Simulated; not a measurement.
# F6K3V, HSE06: a self-consistent calculation at fixed positions

Program: an electronic-structure code (development build), plane waves with its own PAW datasets. The cell is a known structure type with other elements put in, then strained and with its atoms displaced. It was generated, and needn't be a real material.

## Input

Lengths are in Å, energies in eV and positions fractional. Keys for the starting density, mixing and convergence are left out.

```yaml
crystal:
  lattice:
    - [-0.057271, 4.521271, 4.557252]
    - [4.290167, -0.072941, 4.572922]
    - [4.150794, 4.397568, 0.066432]
  atoms:
    - { symbol: F, position: [0.808492, 0.208771, 0.209097] }
    - { symbol: F, position: [0.222375, 0.785741, 0.19327] }
    - { symbol: F, position: [0.21182, 0.777452, 0.764306] }
    - { symbol: F, position: [0.801454, 0.219316, 0.78646] }
    - { symbol: F, position: [0.219121, 0.232609, 0.769991] }
    - { symbol: F, position: [0.783419, 0.780669, 0.223393] }
    - { symbol: K, position: [0.511194, 0.485384, 0.497931] }
    - { symbol: V, position: [0.001634, 0.995288, 0.984981] }
    - { symbol: K, position: [0.254364, 0.229945, 0.249356] }
    - { symbol: K, position: [0.741247, 0.739382, 0.742195] }
kpoints:
  mp_grid: { grid: [2, 2, 3], shift: [0, 0, 0] }
magnetization:
  spin_polarized: false
scf:
  occupations: { method: fermi_dirac }
hamiltonian:
  pseudopotentials: { kind: paw }
  xc: hse06
basis:
  ecutwfc: 420
```

## Result

The hybrid ran on the mesh above. Its free energy and density were then corrected to a 4×4×4 mesh, by adding the change that a PBE run showed between the two meshes.

- Free energy: -12387.3558 eV per cell, -1238.7356 eV per atom (its zero depends on the PAW datasets)
- Valence electrons: 82
- k-points at the start of the run: 8
- Spin: not polarised

Electrons near each atom are the smooth valence density's integral over a sphere (radii in Å: F 0.96, K 1.40, V 1.40). The spheres may overlap, only waves up to 11 Å⁻¹ are summed, and the values aren't ionic charges.

| Atom | Electrons |
|---|---|
| F 1 | 6.79 |
| F 2 | 6.76 |
| F 3 | 6.79 |
| F 4 | 6.80 |
| F 5 | 6.74 |
| F 6 | 6.75 |
| K 7 | 7.94 |
| V 8 | 13.36 |
| K 9 | 7.78 |
| K 10 | 7.78 |

Long-wave Fourier components of the smooth valence density, as its integral over the cell times exp(-iG·r), in electrons:

| h k l | d, Å | Re | Im |
|---|---|---|---|
| 0 1 0 | 5.195 | 11.6 | -0.29 |
| 1 0 0 | 5.167 | 12.9 | -0.19 |
| 1 1 1 | 5.075 | 12.0 | 0.82 |
| 0 0 1 | 4.975 | 11.1 | 1.33 |
| 1 1 0 | 4.531 | 17.1 | -1.96 |
| 1 0 1 | 4.492 | 18.3 | 0.47 |
| 0 1 1 | 4.245 | 17.3 | -0.83 |
| 2 1 1 | 3.209 | 15.5 | 3.65 |
| 0 1 -1 | 3.171 | 14.8 | 1.65 |
| 1 -1 0 | 3.158 | 15.7 | -0.02 |
| 1 2 1 | 3.128 | 13.6 | 3.41 |
| 1 0 -1 | 3.069 | 14.3 | -1.21 |
| 1 1 2 | 3.018 | 14.5 | 1.57 |
| 2 0 1 | 2.736 | 3.77 | 1.72 |

This state isn't known to be the ground state.
